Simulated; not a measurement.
# Cd2Na4S8, PBE: a self-consistent calculation at fixed positions

Program: an electronic-structure code (development build), plane waves with its own PAW datasets. The cell is a known structure type with other elements put in, then strained and with its atoms displaced. It was generated, and needn't be a real material.

## Input

Lengths are in Å, energies in eV and positions fractional. Keys for the starting density, mixing and convergence are left out.

```yaml
crystal:
  lattice:
    - [0.054748, 5.603605, 5.530914]
    - [5.474025, 0.114799, 5.470863]
    - [5.483141, 5.55267, 0.105683]
  atoms:
    - { symbol: Cd, position: [0.007594, 0.003517, 0.994435] }
    - { symbol: Cd, position: [0.24365, 0.261301, 0.251163] }
    - { symbol: Na, position: [0.605085, 0.627862, 0.658484] }
    - { symbol: Na, position: [0.105768, 0.628838, 0.635288] }
    - { symbol: Na, position: [0.621771, 0.632366, 0.137215] }
    - { symbol: Na, position: [0.627379, 0.127334, 0.620489] }
    - { symbol: S, position: [0.385372, 0.380827, 0.388761] }
    - { symbol: S, position: [0.420543, 0.866796, 0.851792] }
    - { symbol: S, position: [0.389211, 0.3628, 0.852212] }
    - { symbol: S, position: [0.848689, 0.427853, 0.870224] }
    - { symbol: S, position: [0.824879, 0.390082, 0.405308] }
    - { symbol: S, position: [0.850466, 0.877848, 0.863847] }
    - { symbol: S, position: [0.392156, 0.841907, 0.381454] }
    - { symbol: S, position: [0.853693, 0.873812, 0.406164] }
kpoints:
  mp_grid: { grid: [3, 3, 3], shift: [0.5, 0.0, 0.5] }
magnetization:
  spin_polarized: false
scf:
  occupations: { method: fermi_dirac }
  lower_state_search: "off"
hamiltonian:
  pseudopotentials: { kind: paw }
  xc: pbe
basis:
  ecutwfc: 420
```

## Result

- Free energy: -29669.4196 eV per cell, -2119.2443 eV per atom (its zero depends on the PAW datasets)
- Energy extrapolated to zero smearing: -29669.0538 eV per cell
- Valence electrons: 124
- k-points at the start of the run: 14
- Spin: not polarised

Electrons near each atom are the smooth valence density's integral over a sphere (radii in Å: Cd 1.40, Na 1.40, S 1.32). The spheres may overlap, only waves up to 11 Å⁻¹ are summed, and the values aren't ionic charges.

| Atom | Electrons |
|---|---|
| Cd 1 | 18.61 |
| Cd 2 | 18.67 |
| Na 3 | 8.61 |
| Na 4 | 8.51 |
| Na 5 | 8.60 |
| Na 6 | 8.66 |
| S 7 | 5.06 |
| S 8 | 5.10 |
| S 9 | 5.08 |
| S 10 | 5.08 |
| S 11 | 5.05 |
| S 12 | 5.06 |
| S 13 | 5.05 |
| S 14 | 5.06 |

Long-wave Fourier components of the smooth valence density, as its integral over the cell times exp(-iG·r), in electrons:

| h k l | d, Å | Re | Im |
|---|---|---|---|
| 1 1 1 | 6.425 | 4.08 | 2.40 |
| 1 0 0 | 6.340 | 2.26 | -2.73 |
| 0 0 1 | 6.262 | 4.20 | -1.64 |
| 0 1 0 | 6.249 | 3.45 | -3.94 |
| 1 0 1 | 5.519 | -1.24 | -1.00 |
| 0 1 1 | 5.451 | -1.33 | 1.91 |
| 1 1 0 | 5.446 | -1.08 | -0.45 |
| 2 1 1 | 3.936 | 31.8 | -3.16 |
| 1 1 2 | 3.900 | 31.8 | 2.03 |
| 1 2 1 | 3.868 | 31.2 | -1.55 |
| 1 -1 0 | 3.856 | 31.6 | 1.29 |
| 1 0 -1 | 3.837 | 31.3 | -0.46 |
| 0 1 -1 | 3.819 | 30.8 | -0.30 |
| 2 1 2 | 3.361 | 22.5 | -25.8 |

This state isn't known to be the ground state.
